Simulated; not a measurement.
# La2OsBr6, PBE: a self-consistent calculation at fixed positions

Program: an electronic-structure code (development build), plane waves with its own PAW datasets. The cell is a known structure type with other elements put in, at an estimated volume. It was generated, and needn't be a real material.

## Input

Lengths are in Å, energies in eV and positions fractional. Keys for the starting density, mixing and convergence are left out.

```yaml
crystal:
  lattice:
    - [0.0, 5.093015, 5.093015]
    - [5.093015, 0.0, 5.093015]
    - [5.093015, 5.093015, 0.0]
  atoms:
    - { symbol: La, position: [0.25, 0.25, 0.25] }
    - { symbol: La, position: [0.75, 0.75, 0.75] }
    - { symbol: Os, position: [0.0, 0.0, 0.0] }
    - { symbol: Br, position: [0.756, 0.244, 0.244] }
    - { symbol: Br, position: [0.244, 0.756, 0.244] }
    - { symbol: Br, position: [0.244, 0.756, 0.756] }
    - { symbol: Br, position: [0.756, 0.244, 0.756] }
    - { symbol: Br, position: [0.244, 0.244, 0.756] }
    - { symbol: Br, position: [0.756, 0.756, 0.244] }
kpoints:
  mp_grid: { grid: [3, 3, 3], shift: [0.0, 0.0, 0.0] }
magnetization:
  spin_polarized: false
scf:
  occupations: { method: cold, width: 0.0177 }
  lower_state_search: "off"
hamiltonian:
  pseudopotentials: { kind: paw }
  xc: pbe
basis:
  ecutwfc: 420
```

## Result

- Free energy: -40591.0057 eV per cell, -4510.1117 eV per atom (its zero depends on the PAW datasets)
- Energy extrapolated to zero smearing: -40591.0049 eV per cell
- Valence electrons: 80
- k-points at the start of the run: 4
- Spin: not polarised

Electrons near each atom are the smooth valence density's integral over a sphere (radii in Å: La 1.40, Os 1.40, Br 1.40). The spheres may overlap, only waves up to 11 Å⁻¹ are summed, and the values aren't ionic charges.

| Atom | Electrons |
|---|---|
| La 1 | 8.08 |
| La 2 | 8.08 |
| Os 3 | 15.02 |
| Br 4 | 6.14 |
| Br 5 | 6.14 |
| Br 6 | 6.14 |
| Br 7 | 6.14 |
| Br 8 | 6.14 |
| Br 9 | 6.14 |

Long-wave Fourier components of the smooth valence density, as its integral over the cell times exp(-iG·r), in electrons:

| h k l | d, Å | Re | Im |
|---|---|---|---|
| 0 0 1 | 5.881 | 14.9 | 0.00 |
| 0 1 0 | 5.881 | 14.9 | 0.00 |
| 1 0 0 | 5.881 | 14.9 | 0.00 |
| 1 1 1 | 5.881 | 14.9 | 0.00 |
| 0 1 1 | 5.093 | 8.90 | 0.00 |
| 1 0 1 | 5.093 | 8.90 | 0.00 |
| 1 1 0 | 5.093 | 8.90 | 0.00 |
| 1 2 1 | 3.601 | 13.4 | 0.00 |
| 2 1 1 | 3.601 | 13.4 | 0.00 |
| 0 1 -1 | 3.601 | 13.4 | 0.00 |
| 1 0 -1 | 3.601 | 13.4 | 0.00 |
| 1 1 2 | 3.601 | 13.4 | 0.00 |
| 1 -1 0 | 3.601 | 13.4 | 0.00 |
| 0 1 2 | 3.071 | 9.15 | 0.00 |

This state isn't known to be the ground state.
